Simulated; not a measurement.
# O3PbTi, a composed functional: a self-consistent calculation at fixed positions

Program: an electronic-structure code (development build), plane waves with its own PAW datasets. The cell is strained, with displaced atoms. It was generated, and needn't be a real material.

## Input

Lengths are in Å, energies in eV and positions fractional. Keys for the starting density, mixing and convergence are left out.

```yaml
crystal:
  lattice:
    - [3.96894817, 0.00803079, 0.03343344]
    - [0.00803079, 3.97102142, -0.05135767]
    - [0.03541089, -0.05439527, 4.13575671]
  atoms:
    - { symbol: O, position: [0.45536135, 0.98773314, 0.61809601] }
    - { symbol: O, position: [0.00410125, 0.51032036, 0.58082548] }
    - { symbol: O, position: [0.50152973, 0.50804291, 0.10879655] }
    - { symbol: Pb, position: [0.96765136, 0.98893745, 0.98501924] }
    - { symbol: Ti, position: [0.44950687, 0.50946131, 0.52202825] }
kpoints:
  mp_grid: { grid: [3, 3, 3], shift: [0, 0, 0] }
magnetization:
  spin_polarized: false
scf:
  occupations: { method: fermi_dirac }
hamiltonian:
  pseudopotentials: { kind: paw }
  xc:
    exchange: pbe
    correlation: pbe
    exx: { coeff: 0.254, omega: 0.102 }
basis:
  ecutwfc: 420
```

## Result

The hybrid ran on the mesh above. Its free energy and density were then corrected to a 5×5×4 mesh, by adding the change that a PBE run showed between the two meshes.

- Free energy: -16114.7268 eV per cell, -3222.9454 eV per atom (its zero depends on the PAW datasets)
- Valence electrons: 44
- k-points at the start of the run: 14
- Spin: not polarised

Electrons near each atom are the smooth valence density's integral over a sphere (radii in Å: O 0.95, Pb 1.40, Ti 1.40). The spheres may overlap, only waves up to 11 Å⁻¹ are summed, and the values aren't ionic charges.

| Atom | Electrons |
|---|---|
| O 1 | 5.74 |
| O 2 | 5.77 |
| O 3 | 5.77 |
| Pb 4 | 11.78 |
| Ti 5 | 12.27 |

Long-wave Fourier components of the smooth valence density, as the integral over the cell of the density times exp(-iG·r), in electrons:

| h k l | d, Å | Re | Im |
|---|---|---|---|
| 0 0 1 | 4.134 | -3.47 | 4.82 |
| 0 1 0 | 3.970 | -4.32 | 2.17 |
| 1 0 0 | 3.969 | -3.91 | -2.33 |
| 0 1 -1 | 2.902 | 11.5 | -3.64 |
| 1 0 1 | 2.888 | 10.5 | 6.46 |
| 1 0 -1 | 2.839 | 8.06 | 2.78 |
| 0 1 1 | 2.827 | 10.6 | 3.03 |
| 1 1 0 | 2.813 | 9.16 | 2.22 |
| 1 -1 0 | 2.800 | 8.86 | 2.60 |
| 1 -1 1 | 2.352 | 9.33 | -6.01 |
| 1 1 -1 | 2.333 | 8.22 | 5.77 |
| 1 1 1 | 2.319 | 8.59 | -4.71 |
| 1 -1 -1 | 2.287 | 8.41 | 4.70 |
| 0 0 2 | 2.067 | 11.8 | -9.55 |

This state isn't known to be the ground state.
